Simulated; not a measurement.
# CdRb2SeO6, a composed functional: a self-consistent calculation at fixed positions

Program: an electronic-structure code (development build), plane waves with its own PAW datasets. The cell is a crystal's, with a point defect. It was generated, and needn't be a real material.

## Input

Lengths are in Å, energies in eV and positions fractional. Keys for the starting density, mixing and convergence are left out.

```yaml
crystal:
  lattice:
    - [5.77917, -0.013862, -0.006636]
    - [-2.90159, 5.016882, 0.017322]
    - [-2.901152, 1.695352, 6.570742]
  atoms:
    - { symbol: Cd, position: [0.005276, 0.004907, 0.001203] }
    - { symbol: Rb, position: [0.80333, 0.195185, 0.409035] }
    - { symbol: Rb, position: [0.193848, 0.798355, 0.588938] }
    - { symbol: Se, position: [0.625686, 0.370017, 0.880068] }
    - { symbol: O, position: [0.740869, 0.258933, 0.77274] }
    - { symbol: O, position: [0.743893, 0.715055, 0.780333] }
    - { symbol: O, position: [0.280937, 0.260279, 0.76941] }
    - { symbol: O, position: [0.254772, 0.748673, 0.22409] }
    - { symbol: O, position: [0.715108, 0.750855, 0.219168] }
    - { symbol: O, position: [0.256428, 0.288407, 0.227569] }
kpoints:
  mp_grid: { grid: [4, 4, 3], shift: [0.0, 0.5, 0.0] }
magnetization:
  spin_polarized: false
scf:
  occupations: { method: fermi_dirac, width: 0.0751 }
  lower_state_search: "off"
hamiltonian:
  pseudopotentials: { kind: paw }
  xc:
    exchange: { pbe: { weight: 1.0, kappa: 0.93, mu: 0.1241 } }
    correlation: pbe
basis:
  ecutwfc: 420
```

## Result

- Free energy: -23365.0675 eV per cell, -2336.5067 eV per atom (its zero depends on the PAW datasets)
- Energy extrapolated to zero smearing: -23364.9496 eV per cell
- Valence electrons: 90
- k-points at the start of the run: 24
- Spin: not polarised

Electrons near each atom are the smooth valence density's integral over a sphere (radii in Å: Cd 1.40, Rb 1.40, Se 1.40, O 0.95). The spheres may overlap, only waves up to 11 Å⁻¹ are summed, and the values aren't ionic charges.

| Atom | Electrons |
|---|---|
| Cd 1 | 18.61 |
| Rb 2 | 7.45 |
| Rb 3 | 7.46 |
| Se 4 | 17.01 |
| O 5 | 5.75 |
| O 6 | 5.71 |
| O 7 | 5.70 |
| O 8 | 5.23 |
| O 9 | 5.23 |
| O 10 | 5.23 |

Long-wave Fourier components of the smooth valence density, as its integral over the cell times exp(-iG·r), in electrons:

| h k l | d, Å | Re | Im |
|---|---|---|---|
| 0 0 1 | 6.563 | 21.5 | 9.60 |
| 1 -1 -1 | 4.867 | 8.62 | -9.43 |
| 0 1 0 | 4.849 | 8.57 | -10.1 |
| 1 0 0 | 4.843 | 8.56 | 8.86 |
| 0 1 1 | 4.475 | 17.1 | -13.5 |
| 1 -1 0 | 4.461 | 16.5 | -12.6 |
| 1 0 -1 | 4.453 | 16.5 | 12.9 |
| 1 -1 -2 | 3.522 | -4.74 | -0.45 |
| 1 0 1 | 3.508 | -4.82 | 0.39 |
| 0 1 -1 | 3.501 | -4.65 | 0.02 |
| 0 0 2 | 3.281 | -7.49 | 10.7 |
| 0 1 2 | 3.104 | 34.7 | -8.02 |
| 1 0 -2 | 3.091 | 34.6 | 7.93 |
| 1 -1 1 | 3.090 | 34.6 | -8.06 |

This state isn't known to be the ground state.
